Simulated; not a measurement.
# Y6Cs2Te, a composed functional: a self-consistent calculation at fixed positions

Program: an electronic-structure code (development build), plane waves with its own PAW datasets. The cell is a known structure type with other elements put in, at an estimated volume. It was generated, and needn't be a real material.

## Input

Lengths are in Å, energies in eV and positions fractional. Keys for the starting density, mixing and convergence are left out.

```yaml
crystal:
  lattice:
    - [0.0, 5.357882, 5.357882]
    - [5.357882, 0.0, 5.357882]
    - [5.357882, 5.357882, 0.0]
  atoms:
    - { symbol: "Y", position: [0.75, 0.25, 0.25] }
    - { symbol: "Y", position: [0.25, 0.75, 0.25] }
    - { symbol: "Y", position: [0.25, 0.75, 0.75] }
    - { symbol: "Y", position: [0.75, 0.25, 0.75] }
    - { symbol: "Y", position: [0.25, 0.25, 0.75] }
    - { symbol: "Y", position: [0.75, 0.75, 0.25] }
    - { symbol: Cs, position: [0.25, 0.25, 0.25] }
    - { symbol: Cs, position: [0.75, 0.75, 0.75] }
    - { symbol: Te, position: [0.0, 0.0, 0.0] }
kpoints:
  mp_grid: { grid: [3, 3, 3], shift: [0.0, 0.0, 0.0] }
magnetization:
  spin_polarized: false
scf:
  occupations: { method: fermi_dirac, width: 0.0132 }
  lower_state_search: "off"
hamiltonian:
  pseudopotentials: { kind: paw }
  xc: { exchange: b88, correlation: pbe }
basis:
  ecutwfc: 420
```

## Result

- Free energy: -41558.2224 eV per cell, -4617.5803 eV per atom (its zero depends on the PAW datasets)
- Energy extrapolated to zero smearing: -41558.2184 eV per cell
- Valence electrons: 100
- k-points at the start of the run: 4
- Spin: not polarised

Electrons near each atom are the smooth valence density's integral over a sphere (radii in Å: Y 1.40, Cs 1.40, Te 1.40). The spheres may overlap, only waves up to 11 Å⁻¹ are summed, and the values aren't ionic charges.

| Atom | Electrons |
|---|---|
| Y 1 | 8.93 |
| Y 2 | 8.93 |
| Y 3 | 8.93 |
| Y 4 | 8.93 |
| Y 5 | 8.93 |
| Y 6 | 8.93 |
| Cs 7 | 6.72 |
| Cs 8 | 6.72 |
| Te 9 | 14.76 |

Long-wave Fourier components of the smooth valence density, as its integral over the cell times exp(-iG·r), in electrons:

| h k l | d, Å | Re | Im |
|---|---|---|---|
| 0 0 1 | 6.187 | 13.9 | 0.00 |
| 0 1 0 | 6.187 | 13.9 | 0.00 |
| 1 0 0 | 6.187 | 13.9 | 0.00 |
| 1 1 1 | 6.187 | 13.9 | 0.00 |
| 0 1 1 | 5.358 | 17.8 | 0.00 |
| 1 0 1 | 5.358 | 17.8 | 0.00 |
| 1 1 0 | 5.358 | 17.8 | 0.00 |
| 0 1 -1 | 3.789 | 6.85 | 0.00 |
| 1 0 -1 | 3.789 | 6.85 | 0.00 |
| 1 1 2 | 3.789 | 6.85 | 0.00 |
| 1 2 1 | 3.789 | 6.85 | 0.00 |
| 1 -1 0 | 3.789 | 6.85 | 0.00 |
| 2 1 1 | 3.789 | 6.85 | 0.00 |
| 0 1 2 | 3.231 | 9.91 | 0.00 |

This state isn't known to be the ground state.
